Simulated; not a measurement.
# CsCl, BLYP: a self-consistent calculation at fixed positions

Program: an electronic-structure code (development build), plane waves with its own PAW datasets. The cell is a known structure type with other elements put in, at an estimated volume. It was generated, and needn't be a real material.

## Input

Lengths are in Å, energies in eV and positions fractional. Keys for the starting density, mixing and convergence are left out.

```yaml
crystal:
  lattice:
    - [3.791333, 0.0, 0.0]
    - [0.0, 3.791333, 0.0]
    - [0.0, 0.0, 3.791333]
  atoms:
    - { symbol: Cs, position: [0.0, 0.0, 0.0] }
    - { symbol: Cl, position: [0.5, 0.5, 0.5] }
kpoints:
  mp_grid: { grid: [5, 5, 5], shift: [0.5, 0.5, 0.5] }
magnetization:
  spin_polarized: false
scf:
  occupations: { method: fermi_dirac }
  lower_state_search: "off"
hamiltonian:
  pseudopotentials: { kind: paw }
  xc: blyp
basis:
  ecutwfc: 420
```

## Result

- Free energy: -6777.2435 eV per cell, -3388.6218 eV per atom (its zero depends on the PAW datasets)
- Energy extrapolated to zero smearing: -6777.2435 eV per cell
- Valence electrons: 16
- k-points at the start of the run: 10
- Spin: not polarised

Electrons near each atom are the smooth valence density's integral over a sphere (radii in Å: Cs 1.40, Cl 1.28). The spheres may overlap, only waves up to 11 Å⁻¹ are summed, and the values aren't ionic charges.

| Atom | Electrons |
|---|---|
| Cs 1 | 6.75 |
| Cl 2 | 6.30 |

Long-wave Fourier components of the smooth valence density, as its integral over the cell times exp(-iG·r), in electrons:

| h k l | d, Å | Re | Im |
|---|---|---|---|
| 0 0 1 | 3.791 | -0.30 | 0.00 |
| 0 1 0 | 3.791 | -0.30 | 0.00 |
| 1 0 0 | 3.791 | -0.30 | 0.00 |
| 0 1 1 | 2.681 | 5.29 | 0.00 |
| 0 1 -1 | 2.681 | 5.29 | 0.00 |
| 1 0 1 | 2.681 | 5.29 | 0.00 |
| 1 0 -1 | 2.681 | 5.29 | 0.00 |
| 1 1 0 | 2.681 | 5.29 | 0.00 |
| 1 -1 0 | 2.681 | 5.29 | 0.00 |
| 1 1 1 | 2.189 | -0.73 | 0.00 |
| 1 1 -1 | 2.189 | -0.73 | 0.00 |
| 1 -1 1 | 2.189 | -0.73 | 0.00 |
| 1 -1 -1 | 2.189 | -0.73 | 0.00 |
| 0 0 2 | 1.896 | 1.48 | 0.00 |

This state isn't known to be the ground state.
